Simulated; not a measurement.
# Ga14Cs2, PBE: a self-consistent calculation at fixed positions

Program: an electronic-structure code (development build), plane waves with its own PAW datasets. The cell matches entry 1525536 of the Crystallography Open Database, at 1.043 times its volume per atom.

## Input

Lengths are in Å, energies in eV and positions fractional. Keys for the starting density, mixing and convergence are left out.

```yaml
crystal:
  lattice:
    - [6.71331, 0.0, 0.0]
    - [-3.356655, 5.813898, 0.0]
    - [-3.356655, 1.937966, 9.818134]
  atoms:
    - { symbol: Ga, position: [0.4602, 0.5398, 0.3806] }
    - { symbol: Ga, position: [0.5398, 0.4602, 0.6194] }
    - { symbol: Ga, position: [0.2174, 0.7826, 0.2322] }
    - { symbol: Ga, position: [0.2174, 0.2026, 0.2322] }
    - { symbol: Ga, position: [0.7974, 0.7826, 0.2322] }
    - { symbol: Ga, position: [0.7826, 0.2174, 0.7678] }
    - { symbol: Ga, position: [0.2026, 0.2174, 0.7678] }
    - { symbol: Ga, position: [0.7826, 0.7974, 0.7678] }
    - { symbol: Ga, position: [0.8118, 0.1882, 0.0504] }
    - { symbol: Ga, position: [0.8118, 0.5732, 0.0504] }
    - { symbol: Ga, position: [0.4268, 0.1882, 0.0504] }
    - { symbol: Ga, position: [0.1882, 0.8118, 0.9496] }
    - { symbol: Ga, position: [0.5732, 0.8118, 0.9496] }
    - { symbol: Ga, position: [0.1882, 0.4268, 0.9496] }
    - { symbol: Cs, position: [0.8047, 0.1953, 0.4141] }
    - { symbol: Cs, position: [0.1953, 0.8047, 0.5859] }
kpoints:
  mp_grid: { grid: [3, 3, 2], shift: [0.5, 0.5, 0.5] }
magnetization:
  spin_polarized: false
scf:
  occupations: { method: fermi_dirac }
  lower_state_search: "off"
hamiltonian:
  pseudopotentials: { kind: paw }
  xc: pbe
basis:
  ecutwfc: 420
```

## Result

- Free energy: -64305.3344 eV per cell, -4019.0834 eV per atom (its zero depends on the PAW datasets)
- Energy extrapolated to zero smearing: -64305.2760 eV per cell
- Valence electrons: 200
- k-points at the start of the run: 6
- Spin: not polarised

Electrons near each atom are the smooth valence density's integral over a sphere (radii in Å: Ga 1.40, Cs 1.40). The spheres may overlap, only waves up to 11 Å⁻¹ are summed, and the values aren't ionic charges.

| Atom | Electrons |
|---|---|
| Ga 1 | 12.00 |
| Ga 2 | 12.00 |
| Ga 3 | 11.89 |
| Ga 4 | 11.89 |
| Ga 5 | 11.89 |
| Ga 6 | 11.89 |
| Ga 7 | 11.89 |
| Ga 8 | 11.89 |
| Ga 9 | 12.15 |
| Ga 10 | 12.14 |
| Ga 11 | 12.14 |
| Ga 12 | 12.15 |
| Ga 13 | 12.14 |
| Ga 14 | 12.14 |
| Cs 15 | 6.70 |
| Cs 16 | 6.70 |

Long-wave Fourier components of the smooth valence density, as its integral over the cell times exp(-iG·r), in electrons:

| h k l | d, Å | Re | Im |
|---|---|---|---|
| 0 0 1 | 9.818 | 47.5 | 0.00 |
| 0 1 0 | 5.704 | -5.19 | 0.00 |
| 1 0 0 | 5.704 | -5.19 | 0.00 |
| 1 -1 -1 | 5.704 | -5.18 | 0.00 |
| 0 1 1 | 5.408 | 22.1 | 0.00 |
| 1 0 -1 | 5.408 | 22.1 | 0.00 |
| 1 -1 0 | 5.408 | 22.1 | 0.00 |
| 0 0 2 | 4.909 | -4.55 | 0.00 |
| 0 1 -1 | 4.563 | 0.55 | 0.00 |
| 1 0 1 | 4.563 | 0.55 | 0.00 |
| 1 -1 -2 | 4.563 | 0.54 | 0.00 |
| 0 1 2 | 4.138 | -26.7 | 0.00 |
| 1 0 -2 | 4.138 | -26.7 | 0.00 |
| 1 -1 1 | 4.138 | -26.6 | 0.00 |

This state isn't known to be the ground state.
